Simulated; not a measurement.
# CuGa7N8, PBE +U: a self-consistent calculation at fixed positions

Program: an electronic-structure code (development build), plane waves with its own PAW datasets. The cell is a crystal's, with a point defect. It was generated, and needn't be a real material.

## Input

Lengths are in Å, energies in eV and positions fractional. Keys for the starting density, mixing and convergence are left out.

```yaml
crystal:
  lattice:
    - [0.0, 4.53198333, 4.53198333]
    - [4.53198333, 0.0, 4.53198333]
    - [4.53198333, 4.53198333, 0.0]
  atoms:
    - { symbol: Cu, position: [0.0, 0.0, 0.0], spin: 2.0 }
    - { symbol: Ga, position: [0.0, 0.0, 0.5] }
    - { symbol: Ga, position: [0.0, 0.5, 0.0] }
    - { symbol: Ga, position: [0.0, 0.5, 0.5] }
    - { symbol: Ga, position: [0.5, 0.0, 0.0] }
    - { symbol: Ga, position: [0.5, 0.0, 0.5] }
    - { symbol: Ga, position: [0.5, 0.5, 0.0] }
    - { symbol: Ga, position: [0.5, 0.5, 0.5] }
    - { symbol: "N", position: [0.125, 0.125, 0.125] }
    - { symbol: "N", position: [0.125, 0.125, 0.625] }
    - { symbol: "N", position: [0.125, 0.625, 0.125] }
    - { symbol: "N", position: [0.125, 0.625, 0.625] }
    - { symbol: "N", position: [0.625, 0.125, 0.125] }
    - { symbol: "N", position: [0.625, 0.125, 0.625] }
    - { symbol: "N", position: [0.625, 0.625, 0.125] }
    - { symbol: "N", position: [0.625, 0.625, 0.625] }
kpoints:
  mp_grid: { grid: [4, 4, 4], shift: [0.0, 0.0, 0.0] }
magnetization:
  spin_polarized: true
scf:
  occupations: { method: fermi_dirac }
hamiltonian:
  pseudopotentials: { kind: paw }
  xc: pbe
  hubbard:
    projectors: all-electron-ortho-atomic
    sites: [{ species: Cu, l: d, u_eff: 3.59 }]
basis:
  ecutwfc: 420
```

## Result

- Free energy: -36180.7784 eV per cell, -2261.2986 eV per atom (its zero depends on the PAW datasets)
- Energy extrapolated to zero smearing: -36180.7001 eV per cell
- Valence electrons: 150
- k-points at the start of the run: 8
- Spin: collinear
- Total spin moment of the cell: about 0.5 μB

Electrons near each atom are the smooth valence density's integral over a sphere (radii in Å: Cu 1.40, Ga 1.40, N 1.02). The spheres may overlap, only waves up to 11 Å⁻¹ are summed, and the values aren't ionic charges. The spin moments are the program's own, from other spheres that don't overlap.

| Atom | Electrons | Spin moment, μB |
|---|---|---|
| Cu 1 | 19.27 | 0.17 |
| Ga 2 | 12.86 | 0.00 |
| Ga 3 | 12.86 | 0.00 |
| Ga 4 | 12.86 | 0.00 |
| Ga 5 | 12.86 | 0.00 |
| Ga 6 | 12.86 | 0.00 |
| Ga 7 | 12.86 | 0.00 |
| Ga 8 | 12.87 | 0.00 |
| N 9 | 4.90 | 0.07 |
| N 10 | 4.90 | 0.07 |
| N 11 | 4.90 | 0.07 |
| N 12 | 4.97 | 0.00 |
| N 13 | 4.90 | 0.07 |
| N 14 | 4.97 | 0.00 |
| N 15 | 4.97 | 0.00 |
| N 16 | 4.97 | 0.00 |

Eigenvalues of the Hubbard occupation matrices (spin up; spin down):

- Cu 1 3d: 0.94 0.94 0.94 0.99 0.99; 0.89 0.89 0.89 0.99 0.99

Long-wave Fourier components of the smooth valence density, as its integral over the cell times exp(-iG·r), in electrons:

| h k l | d, Å | Re | Im |
|---|---|---|---|
| 0 0 1 | 5.233 | 5.96 | 0.02 |
| 0 1 0 | 5.233 | 5.96 | 0.02 |
| 1 0 0 | 5.233 | 5.96 | 0.02 |
| 1 1 1 | 5.233 | 5.96 | -0.02 |
| 0 1 1 | 4.532 | 5.91 | 0.00 |
| 1 0 1 | 4.532 | 5.91 | 0.00 |
| 1 1 0 | 4.532 | 5.91 | 0.00 |
| 0 1 -1 | 3.205 | 5.59 | 0.00 |
| 1 0 -1 | 3.205 | 5.59 | 0.00 |
| 1 1 2 | 3.205 | 5.59 | 0.00 |
| 1 2 1 | 3.205 | 5.59 | 0.00 |
| 1 -1 0 | 3.205 | 5.59 | 0.00 |
| 2 1 1 | 3.205 | 5.59 | 0.00 |
| 0 1 2 | 2.733 | 5.33 | 0.07 |

This state isn't known to be the ground state.
